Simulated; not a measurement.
# Cu4BaAs2, HSE06: a self-consistent calculation at fixed positions

Program: an electronic-structure code (development build), plane waves with its own PAW datasets. The cell matches entry 1521018 of the Crystallography Open Database, at 1.011 times its volume per atom.

## Input

Lengths are in Å, energies in eV and positions fractional. Keys for the starting density, mixing and convergence are left out.

```yaml
crystal:
  lattice:
    - [2.124562, 3.679848, 0.0]
    - [-2.124562, 3.679848, 0.0]
    - [0.0, -2.453232, 8.187473]
  atoms:
    - { symbol: Cu, position: [0.1438, 0.1438, 0.4314] }
    - { symbol: Cu, position: [0.8562, 0.8562, 0.5686] }
    - { symbol: Cu, position: [0.4423, 0.4423, 0.3269] }
    - { symbol: Cu, position: [0.5577, 0.5577, 0.6731] }
    - { symbol: Ba, position: [0.0, 0.0, 0.0] }
    - { symbol: As, position: [0.2436, 0.2436, 0.7308] }
    - { symbol: As, position: [0.7564, 0.7564, 0.2692] }
kpoints:
  mp_grid: { grid: [3, 3, 2], shift: [0, 0, 0] }
magnetization:
  spin_polarized: false
scf:
  occupations: { method: cold, width: 0.0204 }
hamiltonian:
  pseudopotentials: { kind: paw }
  xc: hse06
basis:
  ecutwfc: 420
```

## Result

The hybrid ran on the mesh above. Its free energy and density were then corrected to a 5×5×3 mesh, by adding the change that a PBE run showed between the two meshes.

- Free energy: -42168.7562 eV per cell, -6024.1080 eV per atom (its zero depends on the PAW datasets)
- Valence electrons: 116
- k-points at the start of the run: 8
- Spin: not polarised

Electrons near each atom are the smooth valence density's integral over a sphere (radii in Å: Cu 1.40, Ba 1.40, As 1.40). The spheres may overlap, only waves up to 11 Å⁻¹ are summed, and the values aren't ionic charges.

| Atom | Electrons |
|---|---|
| Cu 1 | 18.64 |
| Cu 2 | 18.64 |
| Cu 3 | 18.69 |
| Cu 4 | 18.69 |
| Ba 5 | 7.40 |
| As 6 | 14.29 |
| As 7 | 14.29 |

Long-wave Fourier components of the smooth valence density, as its integral over the cell times exp(-iG·r), in electrons:

| h k l | d, Å | Re | Im |
|---|---|---|---|
| 0 0 1 | 8.188 | -45.1 | 0.00 |
| 0 0 2 | 4.094 | -15.4 | 0.00 |
| 0 1 0 | 3.639 | -4.40 | 0.00 |
| 1 0 0 | 3.639 | -4.40 | 0.00 |
| 1 1 -1 | 3.639 | -4.43 | 0.00 |
| 0 1 -1 | 3.525 | -1.71 | 0.00 |
| 1 0 -1 | 3.525 | -1.71 | 0.00 |
| 1 1 0 | 3.525 | -1.72 | 0.00 |
| 0 1 1 | 3.156 | 1.36 | 0.00 |
| 1 0 1 | 3.156 | 1.36 | 0.00 |
| 1 1 -2 | 3.156 | 1.28 | 0.00 |
| 0 1 -2 | 2.945 | 8.55 | 0.00 |
| 1 0 -2 | 2.945 | 8.55 | 0.00 |
| 1 1 1 | 2.945 | 8.53 | 0.00 |

This state isn't known to be the ground state.
